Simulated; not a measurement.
# DyMo3, LDA +U with spin-orbit coupling: a self-consistent calculation at fixed positions

Program: an electronic-structure code (development build), plane waves with its own PAW datasets. The cell is a known structure type with other elements put in, at an estimated volume. It was generated, and needn't be a real material.

## Input

Lengths are in Å, energies in eV and positions fractional. Keys for the starting density, mixing and convergence are left out.

```yaml
crystal:
  lattice:
    - [4.09190532, 0.0, 0.0]
    - [0.0, 4.09190532, 0.0]
    - [0.0, 0.0, 4.09190532]
  atoms:
    - { symbol: Dy, position: [0.0, 0.0, 0.0], spin: 5, spin_axis: [0.74733, -0.22306, -0.62589] }
    - { symbol: Mo, position: [0.0, 0.5, 0.5], spin: 2, spin_axis: [0.74733, -0.22306, -0.62589] }
    - { symbol: Mo, position: [0.5, 0.0, 0.5], spin: 2, spin_axis: [0.74733, -0.22306, -0.62589] }
    - { symbol: Mo, position: [0.5, 0.5, 0.0], spin: 2, spin_axis: [0.74733, -0.22306, -0.62589] }
kpoints:
  mp_grid: { grid: [5, 5, 5], shift: [0.5, 0.5, 0.5] }
magnetization:
  noncollinear: true
  spin_orbit: true
scf:
  occupations: { method: fermi_dirac }
hamiltonian:
  pseudopotentials: { kind: paw_fr }
  xc: lda
  hubbard:
    projectors: all-electron-ortho-atomic
    sites: [{ species: Dy, l: f, u_eff: 3.44 }]
basis:
  ecutwfc: 420
```

## Result

- Free energy: -24930.5406 eV per cell, -6232.6352 eV per atom (its zero depends on the PAW datasets)
- Energy extrapolated to zero smearing: -24930.4334 eV per cell
- Valence electrons: 62
- k-points at the start of the run: 63
- Spin: spinor wavefunctions
- Total spin moment of the cell: about (2.9, -2.8, -2.9) μB

Electrons near each atom are the smooth valence density's integral over a sphere (radii in Å: Dy 1.40, Mo 1.40). The spheres may overlap, only waves up to 11 Å⁻¹ are summed, and the values aren't ionic charges. The spin moments are the program's own, under a smooth weight round each atom that overlaps its neighbours', so an atom can show some of a neighbour's spin and they needn't add up to the total.

| Atom | Electrons | Spin moment (x, y, z), μB |
|---|---|---|
| Dy 1 | 18.35 | 2.75, -2.65, -2.79 |
| Mo 2 | 12.77 | 0.01, -0.01, -0.01 |
| Mo 3 | 12.77 | 0.01, 0.00, -0.01 |
| Mo 4 | 12.77 | 0.01, -0.01, -0.01 |

Eigenvalues of the Hubbard occupation matrices (spin and orbital together):

- Dy 1 4f: 0.02 0.02 0.02 0.03 0.03 0.98 0.98 0.99 0.99 0.99 1.00 1.00 1.00 1.00

Long-wave Fourier components of the smooth valence density, as its integral over the cell times exp(-iG·r), in electrons:

| h k l | d, Å | Re | Im |
|---|---|---|---|
| 0 0 1 | 4.092 | 5.19 | 0.00 |
| 0 1 0 | 4.092 | 5.20 | 0.00 |
| 1 0 0 | 4.092 | 5.19 | 0.00 |
| 0 1 1 | 2.893 | 4.79 | 0.00 |
| 0 1 -1 | 2.893 | 4.78 | 0.00 |
| 1 0 1 | 2.893 | 4.78 | 0.00 |
| 1 0 -1 | 2.893 | 4.79 | 0.00 |
| 1 1 0 | 2.893 | 4.78 | 0.00 |
| 1 -1 0 | 2.893 | 4.79 | 0.00 |
| 1 1 1 | 2.362 | 27.3 | 0.00 |
| 1 1 -1 | 2.362 | 27.3 | 0.00 |
| 1 -1 1 | 2.362 | 27.3 | 0.00 |
| 1 -1 -1 | 2.362 | 27.3 | 0.00 |
| 0 0 2 | 2.046 | 22.2 | 0.00 |

This state isn't known to be the ground state. An open f shell has many self-consistent states, and a run often ends in a higher one.
